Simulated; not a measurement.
# Tl4Zr2S6, r2SCAN: a self-consistent calculation at fixed positions

Program: an electronic-structure code (development build), plane waves with its own PAW datasets. The cell is a known structure type with other elements put in, at an estimated volume, with no exact symmetry. It was generated, and needn't be a real material.

## Input

Lengths are in Å, energies in eV and positions fractional. Keys for the starting density, mixing and convergence are left out.

```yaml
crystal:
  lattice:
    - [7.94141129, 0.03075724, 0.07198842]
    - [0.01462948, 3.76890415, -0.02675475]
    - [-1.24862567, -0.07759191, 10.30571251]
  atoms:
    - { symbol: Tl, position: [0.058835, 0.297635, 0.655561] }
    - { symbol: Tl, position: [0.934273, 0.732789, 0.333918] }
    - { symbol: Tl, position: [0.756122, 0.173327, 0.003527] }
    - { symbol: Tl, position: [0.259255, 0.744986, 0.972892] }
    - { symbol: Zr, position: [0.398173, 0.2705, 0.361115] }
    - { symbol: Zr, position: [0.588305, 0.768672, 0.658583] }
    - { symbol: S, position: [0.102148, 0.239215, 0.181677] }
    - { symbol: S, position: [0.849058, 0.657402, 0.816176] }
    - { symbol: S, position: [0.450335, 0.241138, 0.779479] }
    - { symbol: S, position: [0.522405, 0.7767, 0.212605] }
    - { symbol: S, position: [0.676473, 0.290772, 0.508736] }
    - { symbol: S, position: [0.298831, 0.717792, 0.47863] }
kpoints:
  mp_grid: { grid: [3, 5, 2], shift: [0.0, 0.0, 0.0] }
magnetization:
  spin_polarized: false
scf:
  occupations: { method: fermi_dirac, width: 0.0232 }
  lower_state_search: "off"
hamiltonian:
  pseudopotentials: { kind: paw }
  xc: r2scan
basis:
  ecutwfc: 500
```

## Result

- Free energy: -59671.8639 eV per cell, -4972.6553 eV per atom (its zero depends on the PAW datasets)
- Energy extrapolated to zero smearing: -59671.8639 eV per cell
- Valence electrons: 112
- k-points at the start of the run: 16
- Spin: not polarised

Electrons near each atom are the smooth valence density's integral over a sphere (radii in Å: Tl 1.40, Zr 1.40, S 1.32). The spheres may overlap, only waves up to 11 Å⁻¹ are summed, and the values aren't ionic charges.

| Atom | Electrons |
|---|---|
| Tl 1 | 11.17 |
| Tl 2 | 11.20 |
| Tl 3 | 11.19 |
| Tl 4 | 11.14 |
| Zr 5 | 10.00 |
| Zr 6 | 9.92 |
| S 7 | 5.24 |
| S 8 | 5.34 |
| S 9 | 5.38 |
| S 10 | 5.28 |
| S 11 | 5.48 |
| S 12 | 5.60 |

Long-wave Fourier components of the smooth valence density, as the integral over the cell of the density times exp(-iG·r), in electrons:

| h k l | d, Å | Re | Im |
|---|---|---|---|
| 0 0 1 | 10.316 | -6.07 | 1.71 |
| 1 0 0 | 7.892 | -3.11 | -0.27 |
| 1 0 -1 | 6.634 | 8.20 | 3.78 |
| 1 0 1 | 5.957 | -1.65 | -0.43 |
| 0 0 2 | 5.158 | -0.03 | 3.19 |
| 1 0 -2 | 4.556 | -6.81 | 0.33 |
| 1 0 2 | 4.113 | 0.34 | -2.29 |
| 2 0 0 | 3.946 | 1.73 | 2.94 |
| 2 0 -1 | 3.831 | -31.9 | 3.80 |
| 0 1 0 | 3.768 | -2.43 | 0.70 |
| 2 0 1 | 3.556 | -7.74 | -0.60 |
| 0 1 -1 | 3.556 | 4.04 | 3.83 |
| 0 1 1 | 3.524 | 8.90 | -0.59 |
| 0 0 3 | 3.439 | 26.4 | 1.29 |

This state isn't known to be the ground state.
